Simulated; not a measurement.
# Na5SCoO2, a composed functional: a self-consistent calculation at fixed positions

Program: an electronic-structure code (development build), plane waves with its own PAW datasets. The cell is strained, with displaced atoms. It was generated, and needn't be a real material.

## Input

Lengths are in Å, energies in eV and positions fractional. Keys for the starting density, mixing and convergence are left out.

```yaml
crystal:
  lattice:
    - [4.516203, -5.0e-06, -2.6e-05]
    - [-5.0e-06, 4.516144, -4.5e-05]
    - [-4.6e-05, -7.9e-05, 7.912633]
  atoms:
    - { symbol: Na, position: [0.950972, 0.038393, 0.476234] }
    - { symbol: S, position: [0.511265, 0.502688, 0.488665] }
    - { symbol: Na, position: [0.992382, 0.528992, 0.271974] }
    - { symbol: Na, position: [0.510631, 0.022362, 0.228812] }
    - { symbol: Na, position: [0.008833, 0.476619, 0.754021] }
    - { symbol: Na, position: [0.543782, 0.019333, 0.77078] }
    - { symbol: Co, position: [0.045509, 0.999572, 0.989575] }
    - { symbol: O, position: [0.997851, 0.033095, 0.220574] }
    - { symbol: O, position: [1.3e-05, 0.962927, 0.771812] }
kpoints:
  mp_grid: { grid: [4, 4, 3], shift: [0.5, 0.5, 0.5] }
magnetization:
  spin_polarized: false
scf:
  occupations: { method: cold, width: 0.2422 }
  lower_state_search: "off"
hamiltonian:
  pseudopotentials: { kind: paw }
  xc:
    exchange: { pbe: { weight: 1.0, kappa: 1.09, mu: 0.1282 } }
    correlation: pbesol
basis:
  ecutwfc: 420
```

## Result

- Free energy: -14494.0779 eV per cell, -1610.4531 eV per atom (its zero depends on the PAW datasets)
- Energy extrapolated to zero smearing: -14494.0584 eV per cell
- Valence electrons: 80
- k-points at the start of the run: 24
- Spin: not polarised

Electrons near each atom are the smooth valence density's integral over a sphere (radii in Å: Na 1.40, S 1.32, Co 1.39, O 0.95). The spheres may overlap, only waves up to 11 Å⁻¹ are summed, and the values aren't ionic charges.

| Atom | Electrons |
|---|---|
| Na 1 | 8.54 |
| S 2 | 5.24 |
| Na 3 | 8.44 |
| Na 4 | 8.44 |
| Na 5 | 8.42 |
| Na 6 | 8.47 |
| Co 7 | 17.25 |
| O 8 | 5.65 |
| O 9 | 5.68 |

Long-wave Fourier components of the smooth valence density, as its integral over the cell times exp(-iG·r), in electrons:

| h k l | d, Å | Re | Im |
|---|---|---|---|
| 0 0 1 | 7.913 | 5.44 | -0.49 |
| 1 0 0 | 4.516 | 28.1 | 1.03 |
| 0 1 0 | 4.516 | 28.4 | -3.31 |
| 0 0 2 | 3.956 | -13.5 | 6.44 |
| 1 0 -1 | 3.922 | 9.47 | -6.67 |
| 0 1 -1 | 3.922 | 15.5 | 1.15 |
| 1 0 1 | 3.922 | 9.39 | -5.73 |
| 0 1 1 | 3.922 | 15.0 | 1.26 |
| 1 -1 0 | 3.193 | 3.38 | 0.05 |
| 1 1 0 | 3.193 | 4.76 | 1.11 |
| 1 0 -2 | 2.976 | 6.88 | -8.48 |
| 0 1 -2 | 2.976 | 8.16 | -0.72 |
| 1 0 2 | 2.976 | 5.78 | 1.32 |
| 0 1 2 | 2.976 | 7.30 | 0.54 |

This state isn't known to be the ground state.
